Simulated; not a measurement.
# LiBC4N4, r2SCAN: a self-consistent calculation at fixed positions

Program: an electronic-structure code (development build), plane waves with its own PAW datasets. The cell is disordered. It was generated, and needn't be a real material.

## Input

Lengths are in Å, energies in eV and positions fractional. Keys for the starting density, mixing and convergence are left out.

```yaml
crystal:
  lattice:
    - [5.787638, -0.504639, 0.081191]
    - [0.012655, 5.877705, 0.069213]
    - [0.133868, -0.569815, 5.086708]
  atoms:
    - { symbol: Li, position: [0.35332, 0.660092, 0.850361] }
    - { symbol: B, position: [0.96871, 0.025878, 0.602846] }
    - { symbol: C, position: [0.348317, 0.159936, 0.987604] }
    - { symbol: C, position: [0.96305, 0.332071, 0.979772] }
    - { symbol: C, position: [0.838569, 0.629655, 0.7238] }
    - { symbol: C, position: [0.100867, 0.406453, 0.423974] }
    - { symbol: "N", position: [0.515655, 0.471937, 0.307942] }
    - { symbol: "N", position: [0.693298, 0.107386, 0.258932] }
    - { symbol: "N", position: [0.954049, 0.80037, 0.162328] }
    - { symbol: "N", position: [0.336245, 0.890591, 0.375862] }
kpoints:
  mp_grid: { grid: [3, 3, 4], shift: [0.5, 0.5, 0.5] }
magnetization:
  spin_polarized: false
scf:
  occupations: { method: fermi_dirac }
  lower_state_search: "off"
hamiltonian:
  pseudopotentials: { kind: paw }
  xc: r2scan
basis:
  ecutwfc: 500
```

## Result

- Free energy: -2860.9256 eV per cell, -286.0926 eV per atom (its zero depends on the PAW datasets)
- Energy extrapolated to zero smearing: -2860.7967 eV per cell
- Valence electrons: 42
- k-points at the start of the run: 18
- Spin: not polarised

Electrons near each atom are the smooth valence density's integral over a sphere (radii in Å: Li 1.40, B 1.15, C 1.06, N 1.02). The spheres may overlap, only waves up to 11 Å⁻¹ are summed, and the values aren't ionic charges.

| Atom | Electrons |
|---|---|
| Li 1 | 2.18 |
| B 2 | 1.79 |
| C 3 | 2.81 |
| C 4 | 2.88 |
| C 5 | 2.88 |
| C 6 | 2.86 |
| N 7 | 4.07 |
| N 8 | 4.06 |
| N 9 | 4.08 |
| N 10 | 4.09 |

Long-wave Fourier components of the smooth valence density, as its integral over the cell times exp(-iG·r), in electrons:

| h k l | d, Å | Re | Im |
|---|---|---|---|
| 0 1 0 | 5.830 | -0.08 | 0.01 |
| 1 0 0 | 5.784 | 2.51 | -0.41 |
| 0 0 1 | 5.090 | 0.00 | -9.66 |
| 1 -1 0 | 4.281 | -1.25 | -1.77 |
| 0 1 -1 | 4.031 | 1.73 | 1.46 |
| 1 1 0 | 3.951 | 0.53 | 0.96 |
| 1 0 1 | 3.903 | 2.44 | 4.73 |
| 1 0 -1 | 3.745 | 1.03 | -2.81 |
| 0 1 1 | 3.664 | -1.16 | -4.85 |
| 1 -1 1 | 3.453 | 0.12 | -0.28 |
| 1 1 -1 | 3.178 | -6.60 | 5.49 |
| 1 -1 -1 | 3.125 | 1.70 | -2.90 |
| 1 1 1 | 3.067 | 2.84 | -2.01 |
| 0 2 0 | 2.915 | 0.68 | 0.83 |

This state isn't known to be the ground state.
